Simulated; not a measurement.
# Os2LuSi2, PBE: a self-consistent calculation at fixed positions

Program: an electronic-structure code (development build), plane waves with its own PAW datasets. The cell is a slab in vacuum. It was generated, and needn't be a real material.

## Input

Lengths are in Å, energies in eV and positions fractional. Keys for the starting density, mixing and convergence are left out.

```yaml
crystal:
  lattice:
    - [4.07678, 0.0, 0.0]
    - [-0.071522, 4.174858, 0.0]
    - [0.0, 0.0, 21.01663382]
  atoms:
    - { symbol: Os, position: [0.09991, 0.507965, 0.52807465] }
    - { symbol: Os, position: [0.528009, 0.109432, 0.5296874] }
    - { symbol: Lu, position: [0.048618, 0.067427, 0.40444155] }
    - { symbol: Si, position: [0.541095, 0.550035, 0.45894088] }
    - { symbol: Si, position: [0.086223, 0.041545, 0.59555845] }
kpoints:
  mp_grid: { grid: [5, 4, 1], shift: [0.0, 0.5, 0.0] }
magnetization:
  spin_polarized: false
scf:
  occupations: { method: fermi_dirac }
  lower_state_search: "off"
hamiltonian:
  pseudopotentials: { kind: paw }
  xc: pbe
efield:
  axis: 3
  dipole_correction: true
basis:
  ecutwfc: 420
```

## Result

- Free energy: -38770.6780 eV per cell, -7754.1356 eV per atom (its zero depends on the PAW datasets)
- Energy extrapolated to zero smearing: -38770.6213 eV per cell
- Valence electrons: 65
- k-points at the start of the run: 10
- Spin: not polarised

Electrons near each atom are the smooth valence density's integral over a sphere (radii in Å: Os 1.40, Lu 1.40, Si 1.40). The spheres may overlap, only waves up to 11 Å⁻¹ are summed, and the values aren't ionic charges.

| Atom | Electrons |
|---|---|
| Os 1 | 15.00 |
| Os 2 | 15.02 |
| Lu 3 | 22.65 |
| Si 4 | 3.70 |
| Si 5 | 3.53 |

Long-wave Fourier components of the smooth valence density, as its integral over the cell times exp(-iG·r), in electrons:

| h k l | d, Å | Re | Im |
|---|---|---|---|
| 0 0 1 | 21.017 | -58.5 | -7.03 |
| 0 0 2 | 10.508 | 41.6 | 9.94 |
| 0 0 3 | 7.005 | -20.9 | -6.63 |
| 0 0 4 | 5.254 | 3.29 | -2.28 |
| 0 0 5 | 4.203 | 6.79 | 13.9 |
| 0 1 0 | 4.175 | 15.3 | -15.0 |
| 0 1 1 | 4.095 | -14.8 | 4.31 |
| 0 1 -1 | 4.095 | -9.08 | 22.2 |
| 1 0 0 | 4.076 | 16.3 | -11.2 |
| 1 0 1 | 4.002 | -14.7 | 0.34 |
| 1 0 -1 | 4.002 | -11.1 | 19.4 |
| 0 1 2 | 3.880 | 7.39 | 5.84 |
| 0 1 -2 | 3.880 | -1.12 | -23.4 |
| 1 0 2 | 3.800 | 6.77 | 9.21 |

This state isn't known to be the ground state.
